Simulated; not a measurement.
# SrCd2Sb2, HSE06 with spin-orbit coupling: a self-consistent calculation at fixed positions

Program: an electronic-structure code (development build), plane waves with its own PAW datasets. The cell matches entry 7221362 of the Crystallography Open Database, at 0.985 times its volume per atom.

## Input

Lengths are in Å, energies in eV and positions fractional. Keys for the starting density, mixing and convergence are left out.

```yaml
crystal:
  lattice:
    - [2.342678, 4.057635, 0.0]
    - [-2.342678, 4.057635, 0.0]
    - [0.0, 0.0, 7.782727]
  atoms:
    - { symbol: Sr, position: [0.0, 0.0, 0.0] }
    - { symbol: Cd, position: [0.3333, 0.3334, 0.6308] }
    - { symbol: Cd, position: [0.6667, 0.6666, 0.3692] }
    - { symbol: Sb, position: [0.3333, 0.3334, 0.2508] }
    - { symbol: Sb, position: [0.6667, 0.6666, 0.7492] }
kpoints:
  mp_grid: { grid: [3, 3, 1], shift: [0, 0, 0] }
magnetization:
  noncollinear: true
  spin_orbit: true
scf:
  occupations: { method: fermi_dirac }
hamiltonian:
  pseudopotentials: { kind: paw_fr }
  xc: hse06
basis:
  ecutwfc: 420
```

## Result

The hybrid ran on the mesh above. Its free energy and density were then corrected to a 5×5×3 mesh, by adding the change that a PBE run showed between the two meshes.

- Free energy: -33036.8159 eV per cell, -6607.3632 eV per atom (its zero depends on the PAW datasets)
- Valence electrons: 80
- k-points at the start of the run: 4
- Spin: spinor wavefunctions, with every site's spin moment under 0.01 μB

Electrons near each atom are the smooth valence density's integral over a sphere (radii in Å: Sr 1.40, Cd 1.40, Sb 1.40). The spheres may overlap, only waves up to 11 Å⁻¹ are summed, and the values aren't ionic charges.

| Atom | Electrons |
|---|---|
| Sr 1 | 8.00 |
| Cd 2 | 18.71 |
| Cd 3 | 18.71 |
| Sb 4 | 13.27 |
| Sb 5 | 13.27 |

Long-wave Fourier components of the smooth valence density, as its integral over the cell times exp(-iG·r), in electrons:

| h k l | d, Å | Re | Im |
|---|---|---|---|
| 0 0 1 | 7.783 | -16.9 | 0.00 |
| 0 1 0 | 4.058 | -20.7 | 0.00 |
| 1 0 0 | 4.058 | -20.7 | 0.00 |
| 1 1 0 | 4.058 | -20.7 | 0.00 |
| 0 0 2 | 3.891 | -17.9 | 0.00 |
| 0 1 1 | 3.598 | 17.0 | 0.00 |
| 0 1 -1 | 3.598 | 14.5 | 0.00 |
| 1 0 1 | 3.598 | 17.0 | 0.00 |
| 1 0 -1 | 3.598 | 14.5 | 0.00 |
| 1 1 1 | 3.598 | 14.5 | 0.00 |
| 1 1 -1 | 3.598 | 17.0 | 0.00 |
| 0 1 2 | 2.809 | -8.47 | 0.00 |
| 0 1 -2 | 2.809 | 35.7 | 0.00 |
| 1 0 2 | 2.809 | -8.49 | 0.00 |

This state isn't known to be the ground state.
